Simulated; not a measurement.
# ErI2In, a composed functional: a self-consistent calculation at fixed positions

Program: an electronic-structure code (development build), plane waves with its own PAW datasets. The cell is a known structure type with other elements put in, then strained and with its atoms displaced. It was generated, and needn't be a real material.

## Input

Lengths are in Å, energies in eV and positions fractional. Keys for the starting density, mixing and convergence are left out.

```yaml
crystal:
  lattice:
    - [-0.163795, 4.046297, 3.872464]
    - [4.069771, -0.160507, 3.869176]
    - [4.099478, 4.072715, -0.190213]
  atoms:
    - { symbol: Er, position: [0.981089, 0.002781, 0.04506] }
    - { symbol: I, position: [0.269678, 0.245491, 0.252847] }
    - { symbol: I, position: [0.852859, 0.720338, 0.686209] }
    - { symbol: In, position: [0.50761, 0.439881, 0.565597] }
kpoints:
  mp_grid: { grid: [4, 4, 4], shift: [0.5, 0.5, 0.0] }
magnetization:
  spin_polarized: false
scf:
  occupations: { method: gaussian, width: 0.0339 }
  lower_state_search: "off"
hamiltonian:
  pseudopotentials: { kind: paw }
  xc: { exchange: rpbe, correlation: none }
basis:
  ecutwfc: 420
```

## Result

- Free energy: -32413.7595 eV per cell, -8103.4399 eV per atom (its zero depends on the PAW datasets)
- Energy extrapolated to zero smearing: -32413.7411 eV per cell
- Valence electrons: 69
- k-points at the start of the run: 32
- Spin: not polarised

Electrons near each atom are the smooth valence density's integral over a sphere (radii in Å: Er 1.40, I 1.40, In 1.40). The spheres may overlap, only waves up to 11 Å⁻¹ are summed, and the values aren't ionic charges.

| Atom | Electrons |
|---|---|
| Er 1 | 19.95 |
| I 2 | 15.13 |
| I 3 | 15.15 |
| In 4 | 11.36 |

Long-wave Fourier components of the smooth valence density, as its integral over the cell times exp(-iG·r), in electrons:

| h k l | d, Å | Re | Im |
|---|---|---|---|
| 0 0 1 | 4.818 | 2.49 | -2.10 |
| 1 0 0 | 4.768 | 14.3 | 0.03 |
| 0 1 0 | 4.764 | 6.50 | -4.30 |
| 1 1 1 | 4.521 | 8.26 | -2.47 |
| 0 1 1 | 4.161 | 2.64 | -12.6 |
| 1 0 1 | 4.135 | 0.60 | -2.15 |
| 1 1 0 | 3.959 | 2.04 | 11.3 |
| 1 -1 0 | 2.984 | 38.1 | -10.1 |
| 1 0 -1 | 2.941 | 35.1 | -1.39 |
| 0 1 -1 | 2.930 | 38.6 | 7.33 |
| 1 1 2 | 2.884 | 38.1 | -7.86 |
| 1 2 1 | 2.801 | 39.4 | -0.34 |
| 2 1 1 | 2.794 | 37.5 | -10.2 |
| 1 -1 -1 | 2.544 | -1.45 | 11.2 |

This state isn't known to be the ground state.
